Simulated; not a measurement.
# N4P2Li2, PBE0: a self-consistent calculation at fixed positions

Program: an electronic-structure code (development build), plane waves with its own PAW datasets. The cell matches entry 1540914 of the Crystallography Open Database, at 1.003 times its volume per atom.

## Input

Lengths are in Å, energies in eV and positions fractional. Keys for the starting density, mixing and convergence are left out.

```yaml
crystal:
  lattice:
    - [0.0, 4.580117, 0.0]
    - [4.580117, 0.0, 0.0]
    - [2.290058, 2.290058, -3.562981]
  atoms:
    - { symbol: "N", position: [0.375, 0.2949, 0.75] }
    - { symbol: "N", position: [0.7051, 0.125, 0.25] }
    - { symbol: "N", position: [0.875, 0.9551, 0.75] }
    - { symbol: "N", position: [0.0449, 0.625, 0.25] }
    - { symbol: P, position: [0.0, 0.0, 0.0] }
    - { symbol: P, position: [0.75, 0.25, 0.5] }
    - { symbol: Li, position: [0.5, 0.5, 0.0] }
    - { symbol: Li, position: [0.25, 0.75, 0.5] }
kpoints:
  mp_grid: { grid: [3, 3, 3], shift: [0, 0, 0] }
magnetization:
  spin_polarized: false
scf:
  occupations: { method: fermi_dirac }
hamiltonian:
  pseudopotentials: { kind: paw }
  xc: pbe0
basis:
  ecutwfc: 420
```

## Result

The hybrid ran on the mesh above. Its free energy and density were then corrected to a 5×5×5 mesh, by adding the change that a PBE run showed between the two meshes.

- Free energy: -3464.9120 eV per cell, -433.1140 eV per atom (its zero depends on the PAW datasets)
- Valence electrons: 36
- k-points at the start of the run: 6
- Spin: not polarised

Electrons near each atom are the smooth valence density's integral over a sphere (radii in Å: N 1.02, P 1.39, Li 1.40). The spheres may overlap, only waves up to 11 Å⁻¹ are summed, and the values aren't ionic charges.

| Atom | Electrons |
|---|---|
| N 1 | 5.37 |
| N 2 | 5.37 |
| N 3 | 5.37 |
| N 4 | 5.37 |
| P 5 | 7.62 |
| P 6 | 7.62 |
| Li 7 | 3.28 |
| Li 8 | 3.28 |

Long-wave Fourier components of the smooth valence density, as its integral over the cell times exp(-iG·r), in electrons:

| h k l | d, Å | Re | Im |
|---|---|---|---|
| 0 1 0 | 3.853 | 3.02 | -3.02 |
| 0 1 1 | 3.853 | 3.02 | 3.02 |
| 1 0 0 | 3.853 | 3.02 | 3.02 |
| 1 0 1 | 3.853 | 3.02 | -3.02 |
| 1 1 0 | 2.397 | 4.95 | 10.0 |
| 1 1 2 | 2.397 | 4.95 | -10.0 |
| 1 -1 1 | 2.397 | 4.95 | 10.0 |
| 1 -1 -1 | 2.397 | 4.95 | -10.0 |
| 0 2 1 | 2.290 | -3.53 | 0.00 |
| 2 0 1 | 2.290 | -3.53 | 0.00 |
| 0 1 2 | 2.109 | -2.76 | 2.76 |
| 0 1 -1 | 2.109 | -2.76 | -2.76 |
| 1 0 2 | 2.109 | -2.76 | -2.76 |
| 1 0 -1 | 2.109 | -2.76 | 2.76 |

This state isn't known to be the ground state.
